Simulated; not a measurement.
# CuO, PBE +U: a self-consistent calculation at fixed positions

Program: an electronic-structure code (development build), plane waves with its own PAW datasets. The cell is a known structure type with other elements put in, at an estimated volume. It was generated, and needn't be a real material.

## Input

Lengths are in Å, energies in eV and positions fractional. Keys for the starting density, mixing and convergence are left out.

```yaml
crystal:
  lattice:
    - [0.0, 2.17179125, 2.17179125]
    - [2.17179125, 0.0, 2.17179125]
    - [2.17179125, 2.17179125, 0.0]
  atoms:
    - { symbol: Cu, position: [0.0, 0.0, 0.0], spin: 1.0 }
    - { symbol: O, position: [0.5, 0.5, 0.5] }
kpoints:
  mp_grid: { grid: [7, 7, 7], shift: [0.0, 0.0, 0.0] }
magnetization:
  spin_polarized: true
scf:
  occupations: { method: fermi_dirac, width: 0.0141 }
hamiltonian:
  pseudopotentials: { kind: paw }
  xc: pbe
  hubbard:
    projectors: all-electron-ortho-atomic
    sites: [{ species: Cu, l: d, u_eff: 1.67 }]
basis:
  ecutwfc: 420
```

## Result

- Free energy: -7190.4981 eV per cell, -3595.2491 eV per atom (its zero depends on the PAW datasets)
- Energy extrapolated to zero smearing: -7190.4979 eV per cell
- Valence electrons: 25
- k-points at the start of the run: 20
- Spin: collinear
- Total spin moment of the cell: about 0.6 μB

Electrons near each atom are the smooth valence density's integral over a sphere (radii in Å: Cu 1.40, O 0.95). The spheres may overlap, only waves up to 11 Å⁻¹ are summed, and the values aren't ionic charges. The spin moments are the program's own, from other spheres that don't overlap.

| Atom | Electrons | Spin moment, μB |
|---|---|---|
| Cu 1 | 18.46 | 0.34 |
| O 2 | 5.62 | 0.22 |

Eigenvalues of the Hubbard occupation matrices (spin up; spin down):

- Cu 1 3d: 0.95 0.95 1.00 1.00 1.00; 0.80 0.80 1.00 1.00 1.00

Long-wave Fourier components of the smooth valence density, as its integral over the cell times exp(-iG·r), in electrons:

| h k l | d, Å | Re | Im |
|---|---|---|---|
| 0 0 1 | 2.508 | 9.41 | 0.00 |
| 0 1 0 | 2.508 | 9.41 | 0.00 |
| 1 0 0 | 2.508 | 9.41 | 0.00 |
| 1 1 1 | 2.508 | 9.41 | 0.00 |
| 0 1 1 | 2.172 | 15.4 | 0.00 |
| 1 0 1 | 2.172 | 15.4 | 0.00 |
| 1 1 0 | 2.172 | 15.4 | 0.00 |
| 1 2 1 | 1.536 | 10.7 | 0.00 |
| 2 1 1 | 1.536 | 10.7 | 0.00 |
| 0 1 -1 | 1.536 | 10.7 | 0.00 |
| 1 0 -1 | 1.536 | 10.7 | 0.00 |
| 1 1 2 | 1.536 | 10.7 | 0.00 |
| 1 -1 0 | 1.536 | 10.7 | 0.00 |
| 0 1 2 | 1.310 | 5.98 | 0.00 |

This state isn't known to be the ground state.
